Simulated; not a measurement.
# O9P3KNi, r2SCAN: a self-consistent calculation at fixed positions

Program: an electronic-structure code (development build), plane waves with its own PAW datasets. The cell is strained, with displaced atoms. It was generated, and needn't be a real material.

## Input

Lengths are in Å, energies in eV and positions fractional. Keys for the starting density, mixing and convergence are left out.

```yaml
crystal:
  lattice:
    - [5.152125, 3.003274, 2.337394]
    - [-5.00015, 2.867572, 2.177561]
    - [-0.041534, -5.926178, 2.326827]
  atoms:
    - { symbol: O, position: [0.628816, 0.880093, 0.936483] }
    - { symbol: O, position: [0.944325, 0.658029, 0.921494] }
    - { symbol: O, position: [0.898123, 0.933506, 0.607861] }
    - { symbol: P, position: [0.469983, 0.013844, 0.910824] }
    - { symbol: P, position: [0.950661, 0.516265, 0.087012] }
    - { symbol: P, position: [0.053586, 0.851173, 0.486764] }
    - { symbol: O, position: [0.253451, 0.855532, 0.625869] }
    - { symbol: O, position: [0.634063, 0.312854, 0.892391] }
    - { symbol: O, position: [0.885808, 0.649497, 0.286192] }
    - { symbol: K, position: [0.475498, 0.492877, 0.475823] }
    - { symbol: O, position: [0.345382, 0.12552, 0.066813] }
    - { symbol: O, position: [0.0469, 0.324332, 0.071482] }
    - { symbol: O, position: [0.112076, 0.075333, 0.38205] }
    - { symbol: Ni, position: [0.021637, 0.969369, 0.980366] }
kpoints:
  mp_grid: { grid: [4, 4, 4], shift: [0.5, 0.0, 0.0] }
magnetization:
  spin_polarized: false
scf:
  occupations: { method: fermi_dirac }
  lower_state_search: "off"
hamiltonian:
  pseudopotentials: { kind: paw }
  xc: r2scan
basis:
  ecutwfc: 500
```

## Result

- Free energy: -14777.7398 eV per cell, -1055.5528 eV per atom (its zero depends on the PAW datasets)
- Energy extrapolated to zero smearing: -14777.6240 eV per cell
- Valence electrons: 96
- k-points at the start of the run: 32
- Spin: not polarised

Electrons near each atom are the smooth valence density's integral over a sphere (radii in Å: O 0.95, P 1.39, K 1.40, Ni 1.38). The spheres may overlap, only waves up to 11 Å⁻¹ are summed, and the values aren't ionic charges.

| Atom | Electrons |
|---|---|
| O 1 | 5.87 |
| O 2 | 5.96 |
| O 3 | 5.87 |
| P 4 | 7.99 |
| P 5 | 9.02 |
| P 6 | 11.96 |
| O 7 | 6.35 |
| O 8 | 5.74 |
| O 9 | 6.42 |
| K 10 | 7.84 |
| O 11 | 5.88 |
| O 12 | 5.92 |
| O 13 | 5.73 |
| Ni 14 | 18.34 |

Long-wave Fourier components of the smooth valence density, as the integral over the cell of the density times exp(-iG·r), in electrons:

| h k l | d, Å | Re | Im |
|---|---|---|---|
| 1 0 0 | 5.478 | 24.6 | -2.22 |
| 0 0 1 | 5.457 | 22.1 | 2.59 |
| 0 1 0 | 5.286 | 21.2 | 8.09 |
| 1 0 -1 | 5.165 | 16.2 | 13.2 |
| 1 -1 0 | 5.073 | 20.7 | -22.8 |
| 0 1 -1 | 5.045 | 17.8 | -16.9 |
| 1 -1 1 | 3.732 | -4.36 | -9.28 |
| 1 -1 -1 | 3.699 | -3.26 | 0.16 |
| 1 1 -1 | 3.690 | -6.61 | -11.1 |
| 1 0 1 | 3.222 | 7.31 | -0.09 |
| 1 1 0 | 3.172 | 8.53 | 0.63 |
| 0 1 1 | 3.171 | 5.08 | 1.64 |
| 2 0 -1 | 3.042 | 12.0 | -5.44 |
| 2 -1 0 | 3.035 | 11.5 | -9.12 |

This state isn't known to be the ground state. Spin polarisation was switched off, and a magnetic state may lie much lower.
